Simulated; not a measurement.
# Ru2AlNb, r2SCAN with spin-orbit coupling: a self-consistent calculation at fixed positions

Program: an electronic-structure code (development build), plane waves with its own PAW datasets. The cell matches entry 1523383 of the Crystallography Open Database, at 1.022 times its volume per atom.

## Input

Lengths are in Å, energies in eV and positions fractional. Keys for the starting density, mixing and convergence are left out.

```yaml
crystal:
  lattice:
    - [0.0, 3.090065, 3.090065]
    - [3.090065, 0.0, 3.090065]
    - [3.090065, 3.090065, 0.0]
  atoms:
    - { symbol: Ru, position: [0.25, 0.25, 0.25] }
    - { symbol: Ru, position: [0.75, 0.75, 0.75] }
    - { symbol: Al, position: [0.0, 0.0, 0.0] }
    - { symbol: Nb, position: [0.5, 0.5, 0.5] }
kpoints:
  mp_grid: { grid: [5, 5, 5], shift: [0.0, 0.0, 0.0] }
magnetization:
  noncollinear: true
  spin_orbit: true
scf:
  occupations: { method: fermi_dirac, width: 0.0244 }
hamiltonian:
  pseudopotentials: { kind: paw_fr }
  xc: r2scan
basis:
  ecutwfc: 500
```

## Result

- Free energy: -16869.9450 eV per cell, -4217.4862 eV per atom (its zero depends on the PAW datasets)
- Energy extrapolated to zero smearing: -16869.9443 eV per cell
- Valence electrons: 48
- k-points at the start of the run: 10
- Spin: spinor wavefunctions, with every site's spin moment under 0.01 μB

Electrons near each atom are the smooth valence density's integral over a sphere (radii in Å: Ru 1.40, Al 1.40, Nb 1.40). The spheres may overlap, only waves up to 11 Å⁻¹ are summed, and the values aren't ionic charges.

| Atom | Electrons |
|---|---|
| Ru 1 | 15.37 |
| Ru 2 | 15.37 |
| Al 3 | 2.48 |
| Nb 4 | 11.50 |

Long-wave Fourier components of the smooth valence density, as its integral over the cell times exp(-iG·r), in electrons:

| h k l | d, Å | Re | Im |
|---|---|---|---|
| 0 0 1 | 3.568 | -7.05 | 0.00 |
| 0 1 0 | 3.568 | -7.05 | 0.00 |
| 1 0 0 | 3.568 | -7.05 | 0.00 |
| 1 1 1 | 3.568 | -7.05 | 0.00 |
| 0 1 1 | 3.090 | -12.3 | 0.00 |
| 1 0 1 | 3.090 | -12.3 | 0.00 |
| 1 1 0 | 3.090 | -12.3 | 0.00 |
| 0 1 -1 | 2.185 | 17.4 | 0.00 |
| 1 0 -1 | 2.185 | 17.4 | 0.00 |
| 1 1 2 | 2.185 | 17.4 | 0.00 |
| 1 2 1 | 2.185 | 17.4 | 0.00 |
| 1 -1 0 | 2.185 | 17.4 | 0.00 |
| 2 1 1 | 2.185 | 17.4 | 0.00 |
| 0 1 2 | 1.863 | -3.33 | 0.00 |

This state isn't known to be the ground state.
